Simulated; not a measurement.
# Ni2Yb2In4, a composed functional: a self-consistent calculation at fixed positions

Program: an electronic-structure code (development build), plane waves with its own PAW datasets. The cell is disordered. It was generated, and needn't be a real material.

## Input

Lengths are in Å, energies in eV and positions fractional. Keys for the starting density, mixing and convergence are left out.

```yaml
crystal:
  lattice:
    - [5.315994, 1.005611, -0.587602]
    - [-0.623537, 5.980698, -0.295562]
    - [0.224358, 0.074057, 5.324579]
  atoms:
    - { symbol: Ni, position: [0.646219, 0.748438, 0.701729] }
    - { symbol: Ni, position: [0.833442, 0.353372, 0.707989] }
    - { symbol: Yb, position: [0.129848, 0.905013, 0.644121] }
    - { symbol: Yb, position: [0.836869, 0.075485, 0.132706] }
    - { symbol: In, position: [0.361987, 0.87594, 0.157464] }
    - { symbol: In, position: [0.533997, 0.472311, 0.329536] }
    - { symbol: In, position: [0.032883, 0.502072, 0.321813] }
    - { symbol: In, position: [0.26504, 0.466097, 0.882353] }
kpoints:
  mp_grid: { grid: [4, 3, 4], shift: [0.5, 0.5, 0.5] }
magnetization:
  spin_polarized: false
scf:
  occupations: { method: fermi_dirac }
  lower_state_search: "off"
hamiltonian:
  pseudopotentials: { kind: paw }
  xc:
    exchange: { pbe: { weight: 1.0, kappa: 0.523, mu: 0.1782 } }
    correlation: lda
basis:
  ecutwfc: 420
```

## Result

- Free energy: -61776.6660 eV per cell, -7722.0832 eV per atom (its zero depends on the PAW datasets)
- Energy extrapolated to zero smearing: -61776.5336 eV per cell
- Valence electrons: 136
- k-points at the start of the run: 24
- Spin: not polarised

Electrons near each atom are the smooth valence density's integral over a sphere (radii in Å: Ni 1.38, Yb 1.40, In 1.40). The spheres may overlap, only waves up to 11 Å⁻¹ are summed, and the values aren't ionic charges.

| Atom | Electrons |
|---|---|
| Ni 1 | 17.45 |
| Ni 2 | 17.57 |
| Yb 3 | 22.21 |
| Yb 4 | 22.18 |
| In 5 | 11.74 |
| In 6 | 11.82 |
| In 7 | 11.74 |
| In 8 | 11.66 |

Long-wave Fourier components of the smooth valence density, as its integral over the cell times exp(-iG·r), in electrons:

| h k l | d, Å | Re | Im |
|---|---|---|---|
| 0 1 0 | 5.994 | 1.50 | 9.33 |
| 1 0 0 | 5.411 | 15.4 | 11.1 |
| 0 0 1 | 5.316 | -4.04 | 11.7 |
| 1 1 0 | 4.199 | 28.9 | -16.3 |
| 0 1 -1 | 4.046 | 21.7 | -6.50 |
| 1 0 -1 | 3.913 | -2.82 | -4.24 |
| 0 1 1 | 3.911 | -2.67 | -15.3 |
| 1 -1 0 | 3.856 | -5.59 | 13.6 |
| 1 0 1 | 3.681 | -5.41 | 6.89 |
| 1 1 -1 | 3.415 | -19.3 | 19.9 |
| 1 1 1 | 3.186 | 20.1 | 10.9 |
| 1 -1 -1 | 3.154 | -15.5 | 18.3 |
| 1 -1 1 | 3.090 | 9.07 | 32.3 |
| 0 2 0 | 2.997 | 19.9 | 27.9 |

This state isn't known to be the ground state.
